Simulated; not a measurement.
# CrS2Li, PBE: a self-consistent calculation at fixed positions

Program: an electronic-structure code (development build), plane waves with its own PAW datasets. The cell is strained, with displaced atoms. It was generated, and needn't be a real material.

## Input

Lengths are in Å, energies in eV and positions fractional. Keys for the starting density, mixing and convergence are left out.

```yaml
crystal:
  lattice:
    - [1.671389, 2.908883, 0.006458]
    - [-1.691017, 2.920215, 0.02428]
    - [-0.031044, 0.030912, 5.926345]
  atoms:
    - { symbol: Cr, position: [0.995434, 0.988097, 0.005438], spin: 3, spin_axis: [1.0, 0.0, 0.0] }
    - { symbol: S, position: [0.318859, 0.304654, 0.207741] }
    - { symbol: S, position: [0.657917, 0.615088, 0.764761] }
    - { symbol: Li, position: [0.135851, 0.955569, 0.481981] }
kpoints:
  mp_grid: { grid: [6, 6, 3], shift: [0.5, 0.0, 0.0] }
magnetization:
  noncollinear: true
  spin_orbit: false
  spin_spiral: { q: [0.092, 0.211, -0.107] }
scf:
  occupations: { method: fermi_dirac }
hamiltonian:
  pseudopotentials: { kind: paw }
  xc: pbe
basis:
  ecutwfc: 420
```

## Result

- Free energy: -5390.1333 eV per cell, -1347.5333 eV per atom (its zero depends on the PAW datasets)
- Energy extrapolated to zero smearing: -5390.1310 eV per cell
- Valence electrons: 29
- k-points at the start of the run: 54
- Spin: spinor wavefunctions

Electrons near each atom are the smooth valence density's integral over a sphere (radii in Å: Cr 1.40, S 1.32, Li 1.40). The spheres may overlap, only waves up to 11 Å⁻¹ are summed, and the values aren't ionic charges. The spin moments are the program's own, under a smooth weight round each atom that overlaps its neighbours', so an atom can show some of a neighbour's spin and they needn't add up to the total. Each is in the spiral's frame at its atom.

| Atom | Electrons | Spin moment (x, y, z), μB |
|---|---|---|
| Cr 1 | 13.77 | 2.45, 0.00, 0.00 |
| S 2 | 5.64 | 0.10, 0.00, 0.00 |
| S 3 | 5.49 | 0.05, -0.03, 0.00 |
| Li 4 | 3.05 | 0.01, 0.00, 0.00 |

Long-wave Fourier components of the smooth valence density, as the integral over the cell of the density times exp(-iG·r), in electrons:

| h k l | d, Å | Re | Im |
|---|---|---|---|
| 0 0 1 | 5.926 | 11.6 | -0.53 |
| 0 0 2 | 2.963 | 6.23 | -1.08 |
| 0 1 0 | 2.921 | 8.19 | 0.46 |
| 1 1 0 | 2.914 | 8.50 | -0.80 |
| 1 0 0 | 2.904 | 7.92 | -1.34 |
| 0 1 1 | 2.635 | 3.37 | -1.60 |
| 1 1 1 | 2.626 | 9.95 | 2.69 |
| 1 0 -1 | 2.612 | 10.6 | 1.95 |
| 0 1 -1 | 2.605 | 9.56 | 1.11 |
| 1 1 -1 | 2.604 | 3.35 | 1.33 |
| 1 0 1 | 2.604 | 3.46 | 0.51 |
| 0 1 2 | 2.095 | 8.70 | 0.95 |
| 1 1 2 | 2.089 | 9.63 | 0.37 |
| 1 0 -2 | 2.078 | 9.00 | -0.81 |

This state isn't known to be the ground state.
